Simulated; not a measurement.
# Si4Tb2Co2, PBE: a self-consistent calculation at fixed positions

Program: an electronic-structure code (development build), plane waves with its own PAW datasets. The cell is strained, with displaced atoms. It was generated, and needn't be a real material.

## Input

Lengths are in Å, energies in eV and positions fractional. Keys for the starting density, mixing and convergence are left out.

```yaml
crystal:
  lattice:
    - [4.217047, -0.094289, 0.07691]
    - [2.298478, -8.225883, 0.133411]
    - [-0.075597, 0.046329, -3.989766]
  atoms:
    - { symbol: Si, position: [0.314718, 0.464669, 0.276892] }
    - { symbol: Si, position: [0.769171, 0.517384, 0.735649] }
    - { symbol: Tb, position: [0.119723, 0.774043, 0.750683] }
    - { symbol: Tb, position: [0.934932, 0.230521, 0.245779] }
    - { symbol: Si, position: [0.45333, 0.112255, 0.741561] }
    - { symbol: Si, position: [0.529683, 0.897863, 0.258863] }
    - { symbol: Co, position: [0.685911, 0.597844, 0.234348] }
    - { symbol: Co, position: [0.315388, 0.385143, 0.748434] }
kpoints:
  mp_grid: { grid: [5, 3, 5], shift: [0.5, 0.0, 0.0] }
magnetization:
  spin_polarized: false
scf:
  occupations: { method: fermi_dirac }
  lower_state_search: "off"
hamiltonian:
  pseudopotentials: { kind: paw }
  xc: pbe
basis:
  ecutwfc: 420
```

## Result

- Free energy: -32676.9668 eV per cell, -4084.6209 eV per atom (its zero depends on the PAW datasets)
- Energy extrapolated to zero smearing: -32676.1187 eV per cell
- Valence electrons: 88
- k-points at the start of the run: 38
- Spin: not polarised

Electrons near each atom are the smooth valence density's integral over a sphere (radii in Å: Si 1.40, Tb 1.40, Co 1.39). The spheres may overlap, only waves up to 11 Å⁻¹ are summed, and the values aren't ionic charges.

| Atom | Electrons |
|---|---|
| Si 1 | 4.18 |
| Si 2 | 4.09 |
| Tb 3 | 16.87 |
| Tb 4 | 16.95 |
| Si 5 | 3.34 |
| Si 6 | 3.23 |
| Co 7 | 17.37 |
| Co 8 | 17.50 |

Long-wave Fourier components of the smooth valence density, as its integral over the cell times exp(-iG·r), in electrons:

| h k l | d, Å | Re | Im |
|---|---|---|---|
| 0 1 0 | 8.171 | -22.1 | -1.99 |
| 1 1 0 | 4.123 | 7.11 | -3.94 |
| 0 2 0 | 4.085 | -15.9 | 1.89 |
| 1 0 0 | 4.035 | 7.42 | -4.05 |
| 0 0 1 | 3.987 | 0.94 | 0.08 |
| 0 1 -1 | 3.615 | 6.98 | -0.47 |
| 0 1 1 | 3.553 | -8.16 | 1.75 |
| 1 2 0 | 3.407 | 4.30 | 5.53 |
| 1 -1 0 | 3.262 | 11.9 | -0.06 |
| 1 1 -1 | 2.927 | 39.9 | -3.12 |
| 0 2 -1 | 2.885 | 27.2 | 1.05 |
| 1 0 -1 | 2.879 | -33.4 | 3.06 |
| 0 2 1 | 2.823 | -27.4 | -3.82 |
| 1 1 1 | 2.809 | -38.8 | -0.18 |

This state isn't known to be the ground state.
